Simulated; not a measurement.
# K2Zn2SbIn, a composed functional: a self-consistent calculation at fixed positions

Program: an electronic-structure code (development build), plane waves with its own PAW datasets. The cell is a crystal's, with a point defect. It was generated, and needn't be a real material.

## Input

Lengths are in Å, energies in eV and positions fractional. Keys for the starting density, mixing and convergence are left out.

```yaml
crystal:
  lattice:
    - [4.552135, 0.005826, 0.001032]
    - [-2.271022, 3.943989, -0.00306]
    - [0.002387, -0.006794, 10.533097]
  atoms:
    - { symbol: K, position: [0.011707, 0.990144, 0.004827] }
    - { symbol: K, position: [0.993218, 0.984279, 0.499594] }
    - { symbol: Zn, position: [0.356875, 0.677835, 0.745404] }
    - { symbol: Zn, position: [0.664705, 0.343074, 0.252656] }
    - { symbol: Sb, position: [0.33247, 0.673735, 0.250474] }
    - { symbol: In, position: [0.673836, 0.331456, 0.748355] }
kpoints:
  mp_grid: { grid: [5, 5, 2], shift: [0.0, 0.0, 0.5] }
magnetization:
  spin_polarized: false
scf:
  occupations: { method: cold, width: 0.1173 }
  lower_state_search: "off"
hamiltonian:
  pseudopotentials: { kind: paw }
  xc: { exchange: r2scan, correlation: pbesol }
basis:
  ecutwfc: 500
```

## Result

- Free energy: -21883.4222 eV per cell, -3647.2370 eV per atom (its zero depends on the PAW datasets)
- Energy extrapolated to zero smearing: -21883.4240 eV per cell
- Valence electrons: 70
- k-points at the start of the run: 25
- Spin: not polarised

Electrons near each atom are the smooth valence density's integral over a sphere (radii in Å: K 1.40, Zn 1.40, Sb 1.40, In 1.40). The spheres may overlap, only waves up to 11 Å⁻¹ are summed, and the values aren't ionic charges.

| Atom | Electrons |
|---|---|
| K 1 | 7.85 |
| K 2 | 7.85 |
| Zn 3 | 11.18 |
| Zn 4 | 11.18 |
| Sb 5 | 13.22 |
| In 6 | 11.50 |

Long-wave Fourier components of the smooth valence density, as its integral over the cell times exp(-iG·r), in electrons:

| h k l | d, Å | Re | Im |
|---|---|---|---|
| 0 0 1 | 10.533 | -0.71 | -2.19 |
| 0 0 2 | 5.266 | -30.0 | -0.80 |
| 1 0 0 | 3.948 | -8.18 | -0.81 |
| 0 1 0 | 3.947 | -6.71 | 3.33 |
| 1 -1 0 | 3.939 | -6.98 | 0.36 |
| 0 1 -1 | 3.697 | -0.59 | -1.64 |
| 1 0 -1 | 3.697 | 1.95 | -0.54 |
| 1 0 1 | 3.696 | -1.36 | -0.79 |
| 0 1 1 | 3.694 | 1.14 | 1.08 |
| 1 -1 1 | 3.691 | -0.43 | 0.15 |
| 1 -1 -1 | 3.688 | 0.84 | -1.19 |
| 0 0 3 | 3.511 | 1.58 | 0.82 |
| 0 1 -2 | 3.160 | 26.7 | -0.86 |
| 1 0 -2 | 3.159 | 29.0 | 0.26 |

This state isn't known to be the ground state.
